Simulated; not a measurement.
# Re2Cu2S4, r2SCAN: a self-consistent calculation at fixed positions

Program: an electronic-structure code (development build), plane waves with its own PAW datasets. The cell is a known structure type with other elements put in, at an estimated volume. It was generated, and needn't be a real material.

## Input

Lengths are in Å, energies in eV and positions fractional. Keys for the starting density, mixing and convergence are left out.

```yaml
crystal:
  lattice:
    - [0.0, 5.27369492, 0.0]
    - [5.27369492, 0.0, 0.0]
    - [2.63684796, 2.63684796, -5.27552241]
  atoms:
    - { symbol: Re, position: [0.5, 0.5, 0.0] }
    - { symbol: Re, position: [0.25, 0.75, 0.5] }
    - { symbol: Cu, position: [0.0, 0.0, 0.0] }
    - { symbol: Cu, position: [0.75, 0.25, 0.5] }
    - { symbol: S, position: [0.375, 0.345, 0.75] }
    - { symbol: S, position: [0.655, 0.125, 0.25] }
    - { symbol: S, position: [0.875, 0.905, 0.75] }
    - { symbol: S, position: [0.095, 0.625, 0.25] }
kpoints:
  mp_grid: { grid: [4, 4, 4], shift: [0.0, 0.0, 0.0] }
magnetization:
  spin_polarized: true
scf:
  occupations: { method: fermi_dirac }
hamiltonian:
  pseudopotentials: { kind: paw }
  xc: r2scan
basis:
  ecutwfc: 500
```

## Result

- Free energy: -38647.0503 eV per cell, -4830.8813 eV per atom (its zero depends on the PAW datasets)
- Energy extrapolated to zero smearing: -38646.9696 eV per cell
- Valence electrons: 92
- k-points at the start of the run: 13
- Spin: collinear, with every site's spin moment under 0.01 μB

Electrons near each atom are the smooth valence density's integral over a sphere (radii in Å: Re 1.40, Cu 1.40, S 1.32). The spheres may overlap, only waves up to 11 Å⁻¹ are summed, and the values aren't ionic charges.

| Atom | Electrons |
|---|---|
| Re 1 | 13.66 |
| Re 2 | 13.66 |
| Cu 3 | 19.17 |
| Cu 4 | 19.17 |
| S 5 | 5.65 |
| S 6 | 5.65 |
| S 7 | 5.65 |
| S 8 | 5.65 |

Long-wave Fourier components of the smooth valence density, as its integral over the cell times exp(-iG·r), in electrons:

| h k l | d, Å | Re | Im |
|---|---|---|---|
| 1 0 1 | 4.717 | 6.46 | -6.46 |
| 0 1 0 | 4.717 | 6.46 | -6.46 |
| 0 1 1 | 4.717 | 6.46 | 6.46 |
| 1 0 0 | 4.717 | 6.46 | 6.46 |
| 1 1 0 | 3.045 | 45.9 | 10.5 |
| 1 1 2 | 3.045 | 45.9 | -10.5 |
| 1 -1 1 | 3.045 | 45.9 | 10.5 |
| 1 -1 -1 | 3.045 | 45.9 | -10.5 |
| 0 1 -1 | 2.926 | 5.76 | 5.76 |
| 1 0 2 | 2.926 | 5.76 | 5.76 |
| 0 1 2 | 2.926 | 5.76 | -5.76 |
| 1 0 -1 | 2.926 | 5.76 | -5.76 |
| 0 0 2 | 2.638 | 33.6 | 0.00 |
| 0 2 1 | 2.637 | 33.9 | 0.00 |

This state isn't known to be the ground state.
